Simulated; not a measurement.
# K4N3C4S4, r2SCAN: a self-consistent calculation at fixed positions

Program: an electronic-structure code (development build), plane waves with its own PAW datasets. The cell is a crystal's, with a point defect. It was generated, and needn't be a real material.

## Input

Lengths are in Å, energies in eV and positions fractional. Keys for the starting density, mixing and convergence are left out.

```yaml
crystal:
  lattice:
    - [6.568886, -0.032738, -0.011878]
    - [-0.03726, 7.471966, -0.006938]
    - [-0.011833, -0.006073, 6.620066]
  atoms:
    - { symbol: K, position: [0.221781, 0.004277, 0.746379] }
    - { symbol: K, position: [0.790567, 0.487378, 0.251084] }
    - { symbol: K, position: [0.786745, 0.008765, 0.243395] }
    - { symbol: K, position: [0.207562, 0.498677, 0.762543] }
    - { symbol: "N", position: [0.923507, 0.236913, 0.907801] }
    - { symbol: "N", position: [0.095945, 0.74013, 0.086245] }
    - { symbol: "N", position: [0.919199, 0.759478, 0.612392] }
    - { symbol: C, position: [0.209797, 0.239084, 0.278821] }
    - { symbol: C, position: [0.784092, 0.258492, 0.788629] }
    - { symbol: C, position: [0.207187, 0.738727, 0.237264] }
    - { symbol: C, position: [0.791107, 0.747156, 0.721717] }
    - { symbol: S, position: [0.389795, 0.237563, 0.079173] }
    - { symbol: S, position: [0.626762, 0.24037, 0.598055] }
    - { symbol: S, position: [0.38477, 0.759654, 0.390644] }
    - { symbol: S, position: [0.596112, 0.742574, 0.914893] }
kpoints:
  mp_grid: { grid: [3, 3, 3], shift: [0.5, 0.5, 0.0] }
magnetization:
  spin_polarized: false
scf:
  occupations: { method: fermi_dirac }
  lower_state_search: "off"
hamiltonian:
  pseudopotentials: { kind: paw }
  xc: r2scan
basis:
  ecutwfc: 500
```

## Result

- Free energy: -11956.8265 eV per cell, -797.1218 eV per atom (its zero depends on the PAW datasets)
- Energy extrapolated to zero smearing: -11956.7200 eV per cell
- Valence electrons: 91
- k-points at the start of the run: 14
- Spin: not polarised

Electrons near each atom are the smooth valence density's integral over a sphere (radii in Å: K 1.40, N 1.02, C 1.06, S 1.32). The spheres may overlap, only waves up to 11 Å⁻¹ are summed, and the values aren't ionic charges.

| Atom | Electrons |
|---|---|
| K 1 | 7.84 |
| K 2 | 7.82 |
| K 3 | 7.83 |
| K 4 | 7.83 |
| N 5 | 5.22 |
| N 6 | 5.18 |
| N 7 | 5.46 |
| C 8 | 3.38 |
| C 9 | 4.69 |
| C 10 | 4.77 |
| C 11 | 4.85 |
| S 12 | 5.43 |
| S 13 | 5.69 |
| S 14 | 5.85 |
| S 15 | 5.39 |

Long-wave Fourier components of the smooth valence density, as its integral over the cell times exp(-iG·r), in electrons:

| h k l | d, Å | Re | Im |
|---|---|---|---|
| 0 1 0 | 7.472 | 0.95 | 3.37 |
| 0 0 1 | 6.620 | 5.78 | 2.83 |
| 1 0 0 | 6.569 | 7.11 | 1.48 |
| 0 1 -1 | 4.960 | -2.87 | -3.57 |
| 1 -1 0 | 4.958 | -4.66 | -3.14 |
| 0 1 1 | 4.950 | 1.08 | -3.52 |
| 1 1 0 | 4.909 | 2.77 | 2.78 |
| 1 0 -1 | 4.671 | -2.05 | -4.37 |
| 1 0 1 | 4.654 | 7.15 | 0.04 |
| 1 -1 -1 | 3.971 | 1.92 | 1.34 |
| 1 -1 1 | 3.966 | 0.51 | 6.37 |
| 1 1 -1 | 3.951 | -2.09 | -0.04 |
| 1 1 1 | 3.936 | -0.51 | -4.34 |
| 0 2 0 | 3.736 | -12.7 | -2.05 |

This state isn't known to be the ground state.
